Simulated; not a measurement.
# O6Mo2, LDA: a self-consistent calculation at fixed positions

Program: an electronic-structure code (development build), plane waves with its own PAW datasets. The cell is a known structure type with other elements put in, at an estimated volume. It was generated, and needn't be a real material.

## Input

Lengths are in Å, energies in eV and positions fractional. Keys for the starting density, mixing and convergence are left out.

```yaml
crystal:
  lattice:
    - [5.520929, 0.0, 0.0]
    - [0.0, 5.520929, 0.0]
    - [0.0, 0.0, 3.720021]
  atoms:
    - { symbol: O, position: [0.25, 0.25, 0.478] }
    - { symbol: O, position: [0.75, 0.75, 0.522] }
    - { symbol: Mo, position: [0.25, 0.25, 0.9271] }
    - { symbol: Mo, position: [0.75, 0.75, 0.0729] }
    - { symbol: O, position: [0.0, 0.0, 0.0] }
    - { symbol: O, position: [0.5, 0.0, 0.0] }
    - { symbol: O, position: [0.5, 0.5, 0.0] }
    - { symbol: O, position: [0.0, 0.5, 0.0] }
kpoints:
  mp_grid: { grid: [3, 3, 5], shift: [0.5, 0.5, 0.5] }
magnetization:
  spin_polarized: false
scf:
  occupations: { method: fermi_dirac }
  lower_state_search: "off"
hamiltonian:
  pseudopotentials: { kind: paw }
  xc: lda
basis:
  ecutwfc: 420
```

## Result

- Free energy: -13016.3465 eV per cell, -1627.0433 eV per atom (its zero depends on the PAW datasets)
- Energy extrapolated to zero smearing: -13016.3436 eV per cell
- Valence electrons: 64
- k-points at the start of the run: 9
- Spin: not polarised

Electrons near each atom are the smooth valence density's integral over a sphere (radii in Å: O 0.95, Mo 1.40). The spheres may overlap, only waves up to 11 Å⁻¹ are summed, and the values aren't ionic charges.

| Atom | Electrons |
|---|---|
| O 1 | 5.85 |
| O 2 | 5.85 |
| Mo 3 | 13.83 |
| Mo 4 | 13.83 |
| O 5 | 5.63 |
| O 6 | 5.63 |
| O 7 | 5.63 |
| O 8 | 5.63 |

Long-wave Fourier components of the smooth valence density, as the integral over the cell of the density times exp(-iG·r), in electrons:

| h k l | d, Å | Re | Im |
|---|---|---|---|
| 1 1 0 | 3.904 | -28.4 | 0.00 |
| 1 -1 0 | 3.904 | 28.4 | 0.00 |
| 0 0 1 | 3.720 | 26.0 | 0.00 |
| 0 1 1 | 3.085 | 5.62 | 0.00 |
| 0 1 -1 | 3.085 | -5.62 | 0.00 |
| 1 0 1 | 3.085 | 5.62 | 0.00 |
| 1 0 -1 | 3.085 | -5.62 | 0.00 |
| 0 2 0 | 2.760 | -5.25 | 0.00 |
| 2 0 0 | 2.760 | -5.25 | 0.00 |
| 1 1 1 | 2.693 | -3.75 | 0.00 |
| 1 1 -1 | 2.693 | -3.75 | 0.00 |
| 1 -1 1 | 2.693 | 3.75 | 0.00 |
| 1 -1 -1 | 2.693 | 3.75 | 0.00 |
| 0 2 1 | 2.217 | 11.1 | 0.00 |

This state isn't known to be the ground state.
